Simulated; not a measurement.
# Co2Se2, PBE with spin-orbit coupling: a self-consistent calculation at fixed positions

Program: an electronic-structure code (development build), plane waves with its own PAW datasets. The cell is a known structure type with other elements put in, then strained and with its atoms displaced. It was generated, and needn't be a real material.

## Input

Lengths are in Å, energies in eV and positions fractional. Keys for the starting density, mixing and convergence are left out.

```yaml
crystal:
  lattice:
    - [3.463181, -0.025043, 0.019261]
    - [-1.753279, 3.056382, -0.011671]
    - [0.031498, -0.003853, 5.722854]
  atoms:
    - { symbol: Co, position: [0.022304, 0.058615, 0.98836], spin: 3, spin_axis: [0.99996, -0.00723, 0.00556] }
    - { symbol: Co, position: [0.037758, 0.979247, 0.512384], spin: 3, spin_axis: [0.99996, -0.00723, 0.00556] }
    - { symbol: Se, position: [0.362872, 0.674013, 0.289931] }
    - { symbol: Se, position: [0.646721, 0.291949, 0.771282] }
kpoints:
  mp_grid: { grid: [6, 6, 3], shift: [0.5, 0.5, 0.5] }
magnetization:
  noncollinear: true
  spin_orbit: true
scf:
  occupations: { method: cold, width: 0.0411 }
hamiltonian:
  pseudopotentials: { kind: paw_fr }
  xc: pbe
basis:
  ecutwfc: 420
```

## Result

- Free energy: -21191.2915 eV per cell, -5297.8229 eV per atom (its zero depends on the PAW datasets)
- Energy extrapolated to zero smearing: -21191.2914 eV per cell
- Valence electrons: 66
- k-points at the start of the run: 108
- Spin: spinor wavefunctions
- Total spin moment of the cell: about (0.3, 0.1, 0.0) μB

Electrons near each atom are the smooth valence density's integral over a sphere (radii in Å: Co 1.39, Se 1.40). The spheres may overlap, only waves up to 11 Å⁻¹ are summed, and the values aren't ionic charges. The spin moments are the program's own, under a smooth weight round each atom that overlaps its neighbours', so an atom can show some of a neighbour's spin and they needn't add up to the total.

| Atom | Electrons | Spin moment (x, y, z), μB |
|---|---|---|
| Co 1 | 16.86 | 0.22, 0.04, -0.01 |
| Co 2 | 16.96 | 0.07, 0.02, -0.01 |
| Se 3 | 15.22 | 0.01, 0.00, 0.00 |
| Se 4 | 15.35 | 0.01, 0.00, 0.00 |

Long-wave Fourier components of the smooth valence density, as the integral over the cell of the density times exp(-iG·r), in electrons:

| h k l | d, Å | Re | Im |
|---|---|---|---|
| 0 0 1 | 5.723 | -1.63 | 2.65 |
| 0 1 0 | 3.044 | 16.5 | -3.79 |
| 1 -1 0 | 3.029 | 13.4 | -0.20 |
| 1 0 0 | 2.991 | 11.1 | -4.34 |
| 0 0 2 | 2.861 | 5.04 | 7.82 |
| 0 1 -1 | 2.689 | -18.4 | -13.0 |
| 1 -1 1 | 2.688 | 17.6 | 2.91 |
| 0 1 1 | 2.686 | 18.5 | -5.74 |
| 1 -1 -1 | 2.666 | -16.3 | 4.32 |
| 1 0 1 | 2.661 | -13.8 | 6.15 |
| 1 0 -1 | 2.641 | 15.8 | 1.98 |
| 1 -1 2 | 2.091 | 23.4 | -4.47 |
| 0 1 -2 | 2.086 | 24.8 | 1.41 |
| 0 1 2 | 2.083 | 23.5 | -3.49 |

This state isn't known to be the ground state.
